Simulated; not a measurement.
# O6NiSr2Mo, PBE: a self-consistent calculation at fixed positions

Program: an electronic-structure code (development build), plane waves with its own PAW datasets. The cell is a slab in vacuum. It was generated, and needn't be a real material.

## Input

Lengths are in Å, energies in eV and positions fractional. Keys for the starting density, mixing and convergence are left out.

```yaml
crystal:
  lattice:
    - [5.783681, 0.0, 0.0]
    - [-2.897537, 4.735355, 0.0]
    - [0.0, 0.0, 20.55525469]
  atoms:
    - { symbol: O, position: [0.117287, 0.352896, 0.4777752] }
    - { symbol: O, position: [0.136325, 0.85802, 0.4667117] }
    - { symbol: O, position: [0.409056, 0.062412, 0.57382772] }
    - { symbol: O, position: [0.405817, 0.515391, 0.58377201] }
    - { symbol: O, position: [0.900463, 0.558767, 0.57582743] }
    - { symbol: O, position: [0.557882, 0.863708, 0.45605349] }
    - { symbol: Ni, position: [0.277069, 0.728105, 0.52693666] }
    - { symbol: Sr, position: [0.566634, 0.341847, 0.47218358] }
    - { symbol: Sr, position: [0.881332, 0.027619, 0.58648043] }
    - { symbol: Mo, position: [0.923235, 0.053977, 0.41351957] }
kpoints:
  mp_grid: { grid: [4, 4, 1], shift: [0.5, 0.0, 0.0] }
magnetization:
  spin_polarized: false
scf:
  occupations: { method: fermi_dirac }
  lower_state_search: "off"
hamiltonian:
  pseudopotentials: { kind: paw }
  xc: pbe
efield:
  axis: 3
  dipole_correction: true
basis:
  ecutwfc: 420
```

## Result

- Free energy: -21282.9768 eV per cell, -2128.2977 eV per atom (its zero depends on the PAW datasets)
- Energy extrapolated to zero smearing: -21282.7700 eV per cell
- Valence electrons: 88
- k-points at the start of the run: 8
- Spin: not polarised

Electrons near each atom are the smooth valence density's integral over a sphere (radii in Å: O 0.95, Ni 1.38, Sr 1.40, Mo 1.40). The spheres may overlap, only waves up to 11 Å⁻¹ are summed, and the values aren't ionic charges.

| Atom | Electrons |
|---|---|
| O 1 | 5.59 |
| O 2 | 5.54 |
| O 3 | 5.47 |
| O 4 | 5.40 |
| O 5 | 5.40 |
| O 6 | 5.57 |
| Ni 7 | 18.24 |
| Sr 8 | 8.08 |
| Sr 9 | 7.94 |
| Mo 10 | 12.54 |

Long-wave Fourier components of the smooth valence density, as its integral over the cell times exp(-iG·r), in electrons:

| h k l | d, Å | Re | Im |
|---|---|---|---|
| 0 0 1 | 20.555 | -80.7 | 4.03 |
| 0 0 2 | 10.278 | 61.4 | -6.87 |
| 0 0 3 | 6.852 | -36.3 | 7.53 |
| 0 0 4 | 5.139 | 12.4 | -5.66 |
| 1 -1 0 | 4.939 | -6.80 | 10.7 |
| 1 0 0 | 4.933 | 3.37 | -11.8 |
| 1 -1 1 | 4.802 | 10.8 | -13.4 |
| 1 -1 -1 | 4.802 | 5.30 | -4.89 |
| 1 0 1 | 4.797 | 1.74 | 8.57 |
| 1 0 -1 | 4.797 | -5.84 | 16.5 |
| 0 1 0 | 4.735 | 8.90 | 9.51 |
| 0 1 1 | 4.614 | -10.8 | -15.3 |
| 0 1 -1 | 4.614 | -3.47 | -4.27 |
| 1 -1 2 | 4.451 | -15.6 | 13.0 |

This state isn't known to be the ground state.
